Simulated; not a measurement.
# TbCd3, PBE with spin-orbit coupling: a self-consistent calculation at fixed positions

Program: an electronic-structure code (development build), plane waves with its own PAW datasets. The cell is a known structure type with other elements put in, at an estimated volume. It was generated, and needn't be a real material.

## Input

Lengths are in Å, energies in eV and positions fractional. Keys for the starting density, mixing and convergence are left out.

```yaml
crystal:
  lattice:
    - [4.53685347, 0.0, 0.0]
    - [0.0, 4.53685347, 0.0]
    - [0.0, 0.0, 4.53685347]
  atoms:
    - { symbol: Tb, position: [0.0, 0.0, 0.0], spin: 6, spin_axis: [0.0, 0.0, 1.0] }
    - { symbol: Cd, position: [0.0, 0.5, 0.5] }
    - { symbol: Cd, position: [0.5, 0.0, 0.5] }
    - { symbol: Cd, position: [0.5, 0.5, 0.0] }
kpoints:
  mp_grid: { grid: [4, 4, 4], shift: [0.0, 0.0, 0.0] }
magnetization:
  noncollinear: true
  spin_orbit: true
scf:
  occupations: { method: cold, width: 0.2363 }
hamiltonian:
  pseudopotentials: { kind: paw_fr }
  xc: pbe
basis:
  ecutwfc: 420
```

## Result

- Free energy: -34726.9914 eV per cell, -8681.7478 eV per atom (its zero depends on the PAW datasets)
- Energy extrapolated to zero smearing: -34726.9582 eV per cell
- Valence electrons: 79
- k-points at the start of the run: 18
- Spin: spinor wavefunctions
- Total spin moment of the cell: about (0.0, 0.0, 6.2) μB

Electrons near each atom are the smooth valence density's integral over a sphere (radii in Å: Tb 1.40, Cd 1.40). The spheres may overlap, only waves up to 11 Å⁻¹ are summed, and the values aren't ionic charges. The spin moments are the program's own, under a smooth weight round each atom that overlaps its neighbours', so an atom can show some of a neighbour's spin and they needn't add up to the total.

| Atom | Electrons | Spin moment (x, y, z), μB |
|---|---|---|
| Tb 1 | 16.76 | 0.00, 0.00, 5.60 |
| Cd 2 | 18.79 | 0.00, 0.00, 0.02 |
| Cd 3 | 18.79 | 0.00, 0.00, 0.02 |
| Cd 4 | 18.78 | 0.00, 0.00, 0.02 |

Long-wave Fourier components of the smooth valence density, as the integral over the cell of the density times exp(-iG·r), in electrons:

| h k l | d, Å | Re | Im |
|---|---|---|---|
| 0 0 1 | 4.537 | -1.78 | 0.00 |
| 0 1 0 | 4.537 | -1.78 | 0.00 |
| 1 0 0 | 4.537 | -1.78 | 0.00 |
| 0 1 1 | 3.208 | -2.01 | 0.00 |
| 0 1 -1 | 3.208 | -2.01 | 0.00 |
| 1 0 1 | 3.208 | -2.01 | 0.00 |
| 1 0 -1 | 3.208 | -2.01 | 0.00 |
| 1 1 0 | 3.208 | -2.01 | 0.00 |
| 1 -1 0 | 3.208 | -2.01 | 0.00 |
| 1 1 1 | 2.619 | 46.6 | 0.00 |
| 1 1 -1 | 2.619 | 46.6 | 0.00 |
| 1 -1 1 | 2.619 | 46.6 | 0.00 |
| 1 -1 -1 | 2.619 | 46.6 | 0.00 |
| 0 0 2 | 2.268 | 40.8 | 0.00 |

This state isn't known to be the ground state. An open f shell has many self-consistent states, and a run often ends in a higher one.
